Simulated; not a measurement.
# NiZnCdO2, HSE06: a self-consistent calculation at fixed positions

Program: an electronic-structure code (development build), plane waves with its own PAW datasets. The cell is a crystal's, with a point defect. It was generated, and needn't be a real material.

## Input

Lengths are in Å, energies in eV and positions fractional. Keys for the starting density, mixing and convergence are left out.

```yaml
crystal:
  lattice:
    - [3.050321, -0.01069, -0.031674]
    - [-1.534418, 2.497671, 0.048559]
    - [-1.615156, 0.939796, 7.923945]
  atoms:
    - { symbol: Ni, position: [0.971301, 0.987316, 0.000393], spin: 2.0 }
    - { symbol: Zn, position: [0.233989, 0.78606, 0.647573], spin: 0.0 }
    - { symbol: Cd, position: [0.789194, 0.211625, 0.358565], spin: 0.0 }
    - { symbol: O, position: [0.372193, 0.612556, 0.124113], spin: 0.0 }
    - { symbol: O, position: [0.603494, 0.351079, 0.868671], spin: 0.0 }
kpoints:
  mp_grid: { grid: [7, 7, 3], shift: [0, 0, 0] }
magnetization:
  spin_polarized: true
scf:
  occupations: { method: fermi_dirac }
hamiltonian:
  pseudopotentials: { kind: paw }
  xc: hse06
basis:
  ecutwfc: 420
```

## Result

- Free energy: -18547.4977 eV per cell, -3709.4995 eV per atom (its zero depends on the PAW datasets)
- Energy extrapolated to zero smearing: -18547.4857 eV per cell
- Valence electrons: 62
- k-points at the start of the run: 74
- Spin: collinear
- Total spin moment of the cell: about 1.9 μB

Electrons near each atom are the smooth valence density's integral over a sphere (radii in Å: Ni 1.38, Zn 1.40, Cd 1.40, O 0.95). The spheres may overlap, only waves up to 11 Å⁻¹ are summed, and the values aren't ionic charges. The spin moments are the program's own, from other spheres that don't overlap.

| Atom | Electrons | Spin moment, μB |
|---|---|---|
| Ni 1 | 18.18 | 1.59 |
| Zn 2 | 10.99 | 0.02 |
| Cd 3 | 18.76 | 0.01 |
| O 4 | 5.71 | 0.09 |
| O 5 | 5.67 | 0.08 |

Long-wave Fourier components of the smooth valence density, as its integral over the cell times exp(-iG·r), in electrons:

| h k l | d, Å | Re | Im |
|---|---|---|---|
| 0 0 1 | 7.894 | 6.67 | -5.36 |
| 0 0 2 | 3.947 | 8.90 | 6.03 |
| 0 0 3 | 2.631 | 24.5 | -3.36 |
| 1 -1 -1 | 2.603 | 11.6 | -2.86 |
| 1 0 0 | 2.577 | 10.0 | 5.73 |
| 1 0 -1 | 2.536 | -5.42 | 1.16 |
| 1 -1 0 | 2.531 | -5.17 | 4.32 |
| 0 1 0 | 2.471 | 11.4 | -3.54 |
| 0 1 1 | 2.451 | -4.73 | 2.87 |
| 1 -1 -2 | 2.416 | 15.8 | 4.56 |
| 1 0 1 | 2.372 | 16.3 | -2.60 |
| 1 0 -2 | 2.279 | 32.5 | 0.23 |
| 0 1 -1 | 2.275 | 15.5 | 3.40 |
| 1 -1 1 | 2.255 | 32.2 | 1.22 |

This state isn't known to be the ground state.
